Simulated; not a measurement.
# La4Re2Zn10, r2SCAN +U: a self-consistent calculation at fixed positions

Program: an electronic-structure code (development build), plane waves with its own PAW datasets. The cell is a known structure type with other elements put in, at an estimated volume. It was generated, and needn't be a real material.

## Input

Lengths are in Å, energies in eV and positions fractional. Keys for the starting density, mixing and convergence are left out.

```yaml
crystal:
  lattice:
    - [4.400059, 0.0, 0.0]
    - [2.200029, -8.099036, 0.0]
    - [0.0, 0.0, -8.831638]
  atoms:
    - { symbol: La, position: [0.79365, 0.4127, 0.75] }
    - { symbol: La, position: [0.20635, 0.5873, 0.25] }
    - { symbol: La, position: [0.0, 0.0, 0.0] }
    - { symbol: La, position: [0.0, 0.0, 0.5] }
    - { symbol: Re, position: [0.44323, 0.11354, 0.75] }
    - { symbol: Re, position: [0.55677, 0.88646, 0.25] }
    - { symbol: Zn, position: [0.18519, 0.62962, 0.89132] }
    - { symbol: Zn, position: [0.81481, 0.37038, 0.39132] }
    - { symbol: Zn, position: [0.81481, 0.37038, 0.10868] }
    - { symbol: Zn, position: [0.18519, 0.62962, 0.60868] }
    - { symbol: Zn, position: [0.3441, 0.3118, 0.98482] }
    - { symbol: Zn, position: [0.6559, 0.6882, 0.48482] }
    - { symbol: Zn, position: [0.6559, 0.6882, 0.01518] }
    - { symbol: Zn, position: [0.3441, 0.3118, 0.51518] }
    - { symbol: Zn, position: [0.60207, 0.79586, 0.75] }
    - { symbol: Zn, position: [0.39793, 0.20414, 0.25] }
kpoints:
  mp_grid: { grid: [4, 3, 2], shift: [0.0, 0.5, 0.5] }
magnetization:
  spin_polarized: false
scf:
  occupations: { method: fermi_dirac }
  lower_state_search: "off"
hamiltonian:
  pseudopotentials: { kind: paw }
  xc: r2scan
  hubbard:
    projectors: all-electron-ortho-atomic
    sites: [{ species: Re, l: d, u: 3.72, j: 0.44 }]
basis:
  ecutwfc: 500
```

## Result

- Free energy: -80070.3987 eV per cell, -5004.3999 eV per atom (its zero depends on the PAW datasets)
- Energy extrapolated to zero smearing: -80070.2165 eV per cell
- Valence electrons: 194
- k-points at the start of the run: 7
- Spin: not polarised

Electrons near each atom are the smooth valence density's integral over a sphere (radii in Å: La 1.40, Re 1.40, Zn 1.40). The spheres may overlap, only waves up to 11 Å⁻¹ are summed, and the values aren't ionic charges.

| Atom | Electrons |
|---|---|
| La 1 | 8.36 |
| La 2 | 8.36 |
| La 3 | 8.20 |
| La 4 | 8.20 |
| Re 5 | 13.61 |
| Re 6 | 13.61 |
| Zn 7 | 11.49 |
| Zn 8 | 11.49 |
| Zn 9 | 11.49 |
| Zn 10 | 11.49 |
| Zn 11 | 11.55 |
| Zn 12 | 11.55 |
| Zn 13 | 11.55 |
| Zn 14 | 11.55 |
| Zn 15 | 11.41 |
| Zn 16 | 11.41 |

Eigenvalues of the Hubbard occupation matrices (for one spin):

- Re 5 5d: 0.42 0.59 0.69 0.77 0.79
- Re 6 5d: 0.42 0.59 0.69 0.77 0.79

Long-wave Fourier components of the smooth valence density, as its integral over the cell times exp(-iG·r), in electrons:

| h k l | d, Å | Re | Im |
|---|---|---|---|
| 0 1 0 | 8.099 | -18.3 | 0.00 |
| 0 1 1 | 5.969 | -11.3 | 0.00 |
| 0 1 -1 | 5.969 | 11.3 | 0.00 |
| 0 0 2 | 4.416 | 4.71 | 0.00 |
| 1 0 0 | 4.246 | -26.9 | 0.00 |
| 1 1 0 | 4.246 | -26.9 | 0.00 |
| 0 2 0 | 4.050 | -25.7 | 0.00 |
| 0 1 2 | 3.877 | -19.5 | 0.00 |
| 0 1 -2 | 3.877 | -19.5 | 0.00 |
| 1 0 1 | 3.827 | 9.99 | 0.00 |
| 1 0 -1 | 3.827 | -9.99 | 0.00 |
| 1 1 1 | 3.827 | -9.99 | 0.00 |
| 1 1 -1 | 3.827 | 9.99 | 0.00 |
| 0 2 1 | 3.681 | 21.2 | 0.00 |

This state isn't known to be the ground state.
